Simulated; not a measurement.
# In8CoCe2, PBE: a self-consistent calculation at fixed positions

Program: an electronic-structure code (development build), plane waves with its own PAW datasets. The cell is strained, with displaced atoms. It was generated, and needn't be a real material.

## Input

Lengths are in Å, energies in eV and positions fractional. Keys for the starting density, mixing and convergence are left out.

```yaml
crystal:
  lattice:
    - [4.589918, -0.000706, 0.004369]
    - [-0.000706, 4.577493, -0.001821]
    - [0.011536, -0.004808, 12.091533]
  atoms:
    - { symbol: In, position: [0.021764, 0.473331, 0.488468] }
    - { symbol: In, position: [0.525472, 0.988311, 0.507912] }
    - { symbol: In, position: [0.514525, 0.525224, 0.311144] }
    - { symbol: In, position: [0.49115, 0.489228, 0.704194] }
    - { symbol: Co, position: [0.958239, 0.010212, 0.005554] }
    - { symbol: Ce, position: [0.998026, 0.979672, 0.331225] }
    - { symbol: Ce, position: [0.028767, 0.042841, 0.693121] }
    - { symbol: In, position: [0.03978, 0.489145, 0.112022] }
    - { symbol: In, position: [0.490957, 0.036361, 0.117347] }
    - { symbol: In, position: [0.006509, 0.502535, 0.869683] }
    - { symbol: In, position: [0.483526, 0.04743, 0.868729] }
kpoints:
  mp_grid: { grid: [4, 4, 2], shift: [0.0, 0.5, 0.5] }
magnetization:
  spin_polarized: false
scf:
  occupations: { method: gaussian, width: 0.2114 }
  lower_state_search: "off"
hamiltonian:
  pseudopotentials: { kind: paw }
  xc: pbe
basis:
  ecutwfc: 420
```

## Result

- Free energy: -63061.9199 eV per cell, -5732.9018 eV per atom (its zero depends on the PAW datasets)
- Energy extrapolated to zero smearing: -63061.7667 eV per cell
- Valence electrons: 145
- k-points at the start of the run: 16
- Spin: not polarised

Electrons near each atom are the smooth valence density's integral over a sphere (radii in Å: In 1.40, Co 1.39, Ce 1.40). The spheres may overlap, only waves up to 11 Å⁻¹ are summed, and the values aren't ionic charges.

| Atom | Electrons |
|---|---|
| In 1 | 11.59 |
| In 2 | 11.56 |
| In 3 | 11.54 |
| In 4 | 11.60 |
| Co 5 | 16.58 |
| Ce 6 | 9.45 |
| Ce 7 | 9.48 |
| In 8 | 11.53 |
| In 9 | 11.52 |
| In 10 | 11.56 |
| In 11 | 11.58 |

Long-wave Fourier components of the smooth valence density, as its integral over the cell times exp(-iG·r), in electrons:

| h k l | d, Å | Re | Im |
|---|---|---|---|
| 0 0 1 | 12.091 | 9.83 | 2.07 |
| 0 0 2 | 6.046 | 9.87 | 3.06 |
| 1 0 0 | 4.590 | 9.52 | -1.31 |
| 0 1 0 | 4.577 | 9.52 | -7.78 |
| 1 0 1 | 4.294 | 16.2 | -0.55 |
| 1 0 -1 | 4.288 | 12.7 | 1.85 |
| 0 1 -1 | 4.282 | 9.50 | -4.33 |
| 0 1 1 | 4.280 | 18.7 | -3.93 |
| 0 0 3 | 4.030 | -0.65 | -11.3 |
| 1 0 2 | 3.659 | 17.6 | 5.73 |
| 1 0 -2 | 3.652 | 22.4 | 2.61 |
| 0 1 -2 | 3.651 | 22.3 | 1.85 |
| 0 1 2 | 3.648 | 16.4 | -4.76 |
| 1 -1 0 | 3.242 | -7.75 | 6.12 |

This state isn't known to be the ground state.
